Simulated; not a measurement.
# Zr4Pb2Se2, a composed functional: a self-consistent calculation at fixed positions

Program: an electronic-structure code (development build), plane waves with its own PAW datasets. The cell is a known structure type with other elements put in, at an estimated volume. It was generated, and needn't be a real material.

## Input

Lengths are in Å, energies in eV and positions fractional. Keys for the starting density, mixing and convergence are left out.

```yaml
crystal:
  lattice:
    - [1.92116, 3.327545, 0.0]
    - [-1.92116, 3.327545, 0.0]
    - [0.0, 0.0, 13.701563]
  atoms:
    - { symbol: Zr, position: [0.33333, 0.33334, 0.099] }
    - { symbol: Zr, position: [0.66666, 0.66667, 0.599] }
    - { symbol: Zr, position: [0.33333, 0.33334, 0.401] }
    - { symbol: Zr, position: [0.66667, 0.66667, 0.901] }
    - { symbol: Pb, position: [0.0, 0.0, 0.0] }
    - { symbol: Pb, position: [0.0, 0.0, 0.5] }
    - { symbol: Se, position: [0.66667, 0.66666, 0.25] }
    - { symbol: Se, position: [0.33334, 0.33333, 0.75] }
kpoints:
  mp_grid: { grid: [5, 5, 2], shift: [0.0, 0.0, 0.0] }
magnetization:
  spin_polarized: false
scf:
  occupations: { method: fermi_dirac }
  lower_state_search: "off"
hamiltonian:
  pseudopotentials: { kind: paw }
  xc: { exchange: r2scan, correlation: pbesol }
basis:
  ecutwfc: 500
```

## Result

- Free energy: -51647.4609 eV per cell, -6455.9326 eV per atom (its zero depends on the PAW datasets)
- Energy extrapolated to zero smearing: -51647.4243 eV per cell
- Valence electrons: 108
- k-points at the start of the run: 10
- Spin: not polarised

Electrons near each atom are the smooth valence density's integral over a sphere (radii in Å: Zr 1.40, Pb 1.40, Se 1.40). The spheres may overlap, only waves up to 11 Å⁻¹ are summed, and the values aren't ionic charges.

| Atom | Electrons |
|---|---|
| Zr 1 | 10.20 |
| Zr 2 | 10.20 |
| Zr 3 | 10.20 |
| Zr 4 | 10.20 |
| Pb 5 | 13.00 |
| Pb 6 | 13.00 |
| Se 7 | 15.09 |
| Se 8 | 15.09 |

Long-wave Fourier components of the smooth valence density, as its integral over the cell times exp(-iG·r), in electrons:

| h k l | d, Å | Re | Im |
|---|---|---|---|
| 0 0 2 | 6.851 | 8.22 | 0.00 |
| 0 0 4 | 3.425 | 19.7 | 0.00 |
| 1 1 0 | 3.328 | -8.02 | 0.00 |
| 0 1 0 | 3.328 | -8.02 | 0.00 |
| 1 0 0 | 3.328 | -8.02 | 0.00 |
| 0 1 1 | 3.234 | 6.98 | 0.00 |
| 0 1 -1 | 3.234 | -6.98 | 0.00 |
| 1 0 1 | 3.234 | 6.98 | 0.00 |
| 1 0 -1 | 3.234 | -6.98 | 0.00 |
| 1 1 1 | 3.234 | -6.98 | 0.00 |
| 1 1 -1 | 3.234 | 6.98 | 0.00 |
| 0 1 2 | 2.993 | 22.0 | 0.00 |
| 0 1 -2 | 2.993 | 22.0 | 0.00 |
| 1 0 2 | 2.993 | 22.0 | 0.00 |

This state isn't known to be the ground state.
